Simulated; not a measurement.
# Pt2LaK, PBE0: a self-consistent calculation at fixed positions

Program: an electronic-structure code (development build), plane waves with its own PAW datasets. The cell is a known structure type with other elements put in, at an estimated volume. It was generated, and needn't be a real material.

## Input

Lengths are in Å, energies in eV and positions fractional. Keys for the starting density, mixing and convergence are left out.

```yaml
crystal:
  lattice:
    - [4.071123, 0.0, 0.0]
    - [-2.035562, 3.525701, 0.0]
    - [-2.035562, 1.175234, 6.977226]
  atoms:
    - { symbol: Pt, position: [0.23718, 0.76282, 0.71154] }
    - { symbol: Pt, position: [0.76282, 0.23718, 0.28846] }
    - { symbol: La, position: [0.5, 0.5, 0.5] }
    - { symbol: K, position: [0.0, 0.0, 0.0] }
kpoints:
  mp_grid: { grid: [3, 3, 2], shift: [0, 0, 0] }
magnetization:
  spin_polarized: false
scf:
  occupations: { method: fermi_dirac }
hamiltonian:
  pseudopotentials: { kind: paw }
  xc: pbe0
basis:
  ecutwfc: 420
```

## Result

The hybrid ran on the mesh above. Its free energy and density were then corrected to a 5×5×3 mesh, by adding the change that a PBE run showed between the two meshes.

- Free energy: -32838.5821 eV per cell, -8209.6455 eV per atom (its zero depends on the PAW datasets)
- Valence electrons: 56
- k-points at the start of the run: 8
- Spin: not polarised

Electrons near each atom are the smooth valence density's integral over a sphere (radii in Å: Pt 1.40, La 1.40, K 1.40). The spheres may overlap, only waves up to 11 Å⁻¹ are summed, and the values aren't ionic charges.

| Atom | Electrons |
|---|---|
| Pt 1 | 17.17 |
| Pt 2 | 17.17 |
| La 3 | 8.46 |
| K 4 | 7.95 |

Long-wave Fourier components of the smooth valence density, as its integral over the cell times exp(-iG·r), in electrons:

| h k l | d, Å | Re | Im |
|---|---|---|---|
| 0 0 1 | 6.977 | -8.89 | 0.00 |
| 0 0 2 | 3.489 | -11.2 | 0.00 |
| 0 1 0 | 3.477 | 2.72 | 0.00 |
| 1 0 0 | 3.477 | 2.72 | 0.00 |
| 1 -1 -1 | 3.477 | 2.73 | 0.00 |
| 1 0 -1 | 3.341 | -13.5 | 0.00 |
| 0 1 1 | 3.341 | -13.5 | 0.00 |
| 1 -1 0 | 3.341 | -13.5 | 0.00 |
| 0 1 -1 | 2.924 | 29.1 | 0.00 |
| 1 0 1 | 2.924 | 29.1 | 0.00 |
| 1 -1 -2 | 2.924 | 29.1 | 0.00 |
| 1 0 -2 | 2.697 | 9.06 | 0.00 |
| 0 1 2 | 2.697 | 9.06 | 0.00 |
| 1 -1 1 | 2.697 | 9.05 | 0.00 |

This state isn't known to be the ground state.
